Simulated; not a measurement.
# Ga2Ca2N2, PBE: a self-consistent calculation at fixed positions

Program: an electronic-structure code (development build), plane waves with its own PAW datasets. The cell is strained, with displaced atoms. It was generated, and needn't be a real material.

## Input

Lengths are in Å, energies in eV and positions fractional. Keys for the starting density, mixing and convergence are left out.

```yaml
crystal:
  lattice:
    - [3.59099, -0.006964, -0.01189]
    - [-0.006964, 3.633161, -0.00392]
    - [-0.025172, -0.008298, 7.617429]
  atoms:
    - { symbol: Ga, position: [0.003827, 0.500286, 0.086795] }
    - { symbol: Ga, position: [0.501528, 0.995795, 0.917546] }
    - { symbol: Ca, position: [0.993753, 0.493976, 0.652323] }
    - { symbol: Ca, position: [0.494416, 0.992537, 0.355113] }
    - { symbol: "N", position: [0.001112, 0.50501, 0.327208] }
    - { symbol: "N", position: [0.509041, 0.998752, 0.67134] }
kpoints:
  mp_grid: { grid: [5, 5, 3], shift: [0.0, 0.0, 0.0] }
magnetization:
  spin_polarized: false
scf:
  occupations: { method: fermi_dirac }
  lower_state_search: "off"
hamiltonian:
  pseudopotentials: { kind: paw }
  xc: pbe
basis:
  ecutwfc: 420
```

## Result

- Free energy: -11971.9461 eV per cell, -1995.3244 eV per atom (its zero depends on the PAW datasets)
- Energy extrapolated to zero smearing: -11971.9207 eV per cell
- Valence electrons: 56
- k-points at the start of the run: 38
- Spin: not polarised

Electrons near each atom are the smooth valence density's integral over a sphere (radii in Å: Ga 1.40, Ca 1.40, N 1.02). The spheres may overlap, only waves up to 11 Å⁻¹ are summed, and the values aren't ionic charges.

| Atom | Electrons |
|---|---|
| Ga 1 | 12.31 |
| Ga 2 | 12.23 |
| Ca 3 | 8.58 |
| Ca 4 | 8.58 |
| N 5 | 4.82 |
| N 6 | 4.80 |

Long-wave Fourier components of the smooth valence density, as its integral over the cell times exp(-iG·r), in electrons:

| h k l | d, Å | Re | Im |
|---|---|---|---|
| 0 0 1 | 7.617 | 5.76 | -0.06 |
| 0 0 2 | 3.809 | 1.44 | -0.13 |
| 0 1 0 | 3.633 | 0.00 | 0.50 |
| 1 0 0 | 3.591 | 0.00 | 0.08 |
| 0 1 -1 | 3.282 | -0.51 | -6.35 |
| 0 1 1 | 3.276 | 0.25 | 6.58 |
| 1 0 -1 | 3.256 | 0.86 | 6.23 |
| 1 0 1 | 3.240 | -0.61 | -6.64 |
| 0 1 -2 | 2.632 | 1.54 | -19.0 |
| 0 1 2 | 2.626 | 0.25 | 19.1 |
| 1 0 -2 | 2.621 | -1.17 | 18.8 |
| 1 0 2 | 2.604 | -0.62 | -19.1 |
| 1 -1 0 | 2.559 | -32.2 | 0.65 |
| 1 1 0 | 2.549 | -32.1 | -0.43 |

This state isn't known to be the ground state.
